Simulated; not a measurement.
# Li2V2O4, r2SCAN +U: a self-consistent calculation at fixed positions

Program: an electronic-structure code (development build), plane waves with its own PAW datasets. The cell is a known structure type with other elements put in, at an estimated volume. It was generated, and needn't be a real material.

## Input

Lengths are in Å, energies in eV and positions fractional. Keys for the starting density, mixing and convergence are left out.

```yaml
crystal:
  lattice:
    - [4.52432927, 0.0, 0.0]
    - [0.0, 5.68953688, 0.0]
    - [0.0, 0.0, 2.77750747]
  atoms:
    - { symbol: Li, position: [0.25, 0.1161, 0.25] }
    - { symbol: Li, position: [0.75, 0.8839, 0.75] }
    - { symbol: V, position: [0.25, 0.63477, 0.25], spin: 2.0 }
    - { symbol: V, position: [0.75, 0.36523, 0.75], spin: -2.0 }
    - { symbol: O, position: [0.75, 0.1423, 0.25] }
    - { symbol: O, position: [0.25, 0.8577, 0.75] }
    - { symbol: O, position: [0.75, 0.5993, 0.25] }
    - { symbol: O, position: [0.25, 0.4007, 0.75] }
kpoints:
  mp_grid: { grid: [4, 3, 6], shift: [0.0, 0.0, 0.5] }
magnetization:
  spin_polarized: true
scf:
  occupations: { method: gaussian, width: 0.1846 }
  lower_state_search: "off"
hamiltonian:
  pseudopotentials: { kind: paw }
  xc: r2scan
  hubbard:
    projectors: all-electron-ortho-atomic
    sites: [{ species: V, l: d, u_eff: 3.2 }]
basis:
  ecutwfc: 500
```

## Result

- Free energy: -8523.8346 eV per cell, -1065.4793 eV per atom (its zero depends on the PAW datasets)
- Energy extrapolated to zero smearing: -8523.8346 eV per cell
- Valence electrons: 56
- k-points at the start of the run: 18
- Spin: collinear
- Total spin moment of the cell: about 0.0 μB

Electrons near each atom are the smooth valence density's integral over a sphere (radii in Å: Li 1.40, V 1.40, O 0.95). The spheres may overlap, only waves up to 11 Å⁻¹ are summed, and the values aren't ionic charges. The spin moments are the program's own, from other spheres that don't overlap.

| Atom | Electrons | Spin moment, μB |
|---|---|---|
| Li 1 | 3.38 | 0.00 |
| Li 2 | 3.38 | 0.00 |
| V 3 | 13.19 | 1.46 |
| V 4 | 13.19 | -1.46 |
| O 5 | 5.86 | -0.03 |
| O 6 | 5.86 | 0.03 |
| O 7 | 5.85 | 0.00 |
| O 8 | 5.85 | 0.00 |

Long-wave Fourier components of the smooth valence density, as its integral over the cell times exp(-iG·r), in electrons:

| h k l | d, Å | Re | Im |
|---|---|---|---|
| 0 1 0 | 5.689 | -13.0 | 0.00 |
| 1 1 0 | 3.541 | 12.9 | 0.00 |
| 1 -1 0 | 3.541 | -12.9 | 0.00 |
| 0 2 0 | 2.845 | -0.63 | 0.00 |
| 0 1 1 | 2.496 | 6.88 | 0.00 |
| 0 1 -1 | 2.496 | -6.88 | 0.00 |
| 1 2 0 | 2.408 | -2.40 | 0.00 |
| 1 -2 0 | 2.408 | 2.40 | 0.00 |
| 1 0 1 | 2.367 | -1.91 | 0.00 |
| 1 0 -1 | 2.367 | 1.91 | 0.00 |
| 2 0 0 | 2.262 | -30.5 | 0.00 |
| 1 1 1 | 2.186 | 4.77 | 0.00 |
| 1 1 -1 | 2.186 | -4.77 | 0.00 |
| 1 -1 1 | 2.186 | 4.77 | 0.00 |

This state isn't known to be the ground state.
